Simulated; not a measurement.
# Cu4F4, PBE: a self-consistent calculation at fixed positions

Program: an electronic-structure code (development build), plane waves with its own PAW datasets. The cell is a known structure type with other elements put in, at an estimated volume. It was generated, and needn't be a real material.

## Input

Lengths are in Å, energies in eV and positions fractional. Keys for the starting density, mixing and convergence are left out.

```yaml
crystal:
  lattice:
    - [1.57360899, 2.72556788, 0.0]
    - [-1.57360899, 2.72556788, 0.0]
    - [0.0, 0.0, 13.15614542]
  atoms:
    - { symbol: Cu, position: [0.33333, 0.33334, 0.157] }
    - { symbol: Cu, position: [0.66666, 0.66667, 0.657] }
    - { symbol: Cu, position: [0.33333, 0.33334, 0.343] }
    - { symbol: Cu, position: [0.66667, 0.66667, 0.843] }
    - { symbol: F, position: [0.33333, 0.33334, 0.602] }
    - { symbol: F, position: [0.66666, 0.66667, 0.102] }
    - { symbol: F, position: [0.33333, 0.33334, 0.898] }
    - { symbol: F, position: [0.66667, 0.66667, 0.398] }
kpoints:
  mp_grid: { grid: [7, 7, 2], shift: [0.0, 0.0, 0.0] }
magnetization:
  spin_polarized: false
scf:
  occupations: { method: gaussian, width: 0.0355 }
  lower_state_search: "off"
hamiltonian:
  pseudopotentials: { kind: paw }
  xc: pbe
basis:
  ecutwfc: 420
```

## Result

- Free energy: -29729.1569 eV per cell, -3716.1446 eV per atom (its zero depends on the PAW datasets)
- Energy extrapolated to zero smearing: -29729.1545 eV per cell
- Valence electrons: 104
- k-points at the start of the run: 16
- Spin: not polarised

Electrons near each atom are the smooth valence density's integral over a sphere (radii in Å: Cu 1.40, F 0.96). The spheres may overlap, only waves up to 11 Å⁻¹ are summed, and the values aren't ionic charges.

| Atom | Electrons |
|---|---|
| Cu 1 | 18.72 |
| Cu 2 | 18.72 |
| Cu 3 | 18.72 |
| Cu 4 | 18.72 |
| F 5 | 6.72 |
| F 6 | 6.72 |
| F 7 | 6.72 |
| F 8 | 6.72 |

Long-wave Fourier components of the smooth valence density, as its integral over the cell times exp(-iG·r), in electrons:

| h k l | d, Å | Re | Im |
|---|---|---|---|
| 0 0 2 | 6.578 | -20.2 | 0.00 |
| 0 0 4 | 3.289 | -60.4 | 0.00 |
| 1 1 0 | 2.726 | -38.1 | 0.00 |
| 0 1 0 | 2.726 | -38.1 | 0.00 |
| 1 0 0 | 2.726 | -38.1 | 0.00 |
| 0 1 1 | 2.669 | -29.3 | 0.00 |
| 0 1 -1 | 2.669 | 29.3 | 0.00 |
| 1 0 1 | 2.669 | -29.3 | 0.00 |
| 1 0 -1 | 2.669 | 29.3 | 0.00 |
| 1 1 1 | 2.669 | 29.3 | 0.00 |
| 1 1 -1 | 2.669 | -29.3 | 0.00 |
| 1 1 2 | 2.518 | 7.68 | 0.00 |
| 1 1 -2 | 2.518 | 7.68 | 0.00 |
| 0 1 2 | 2.518 | 7.68 | 0.00 |

This state isn't known to be the ground state.
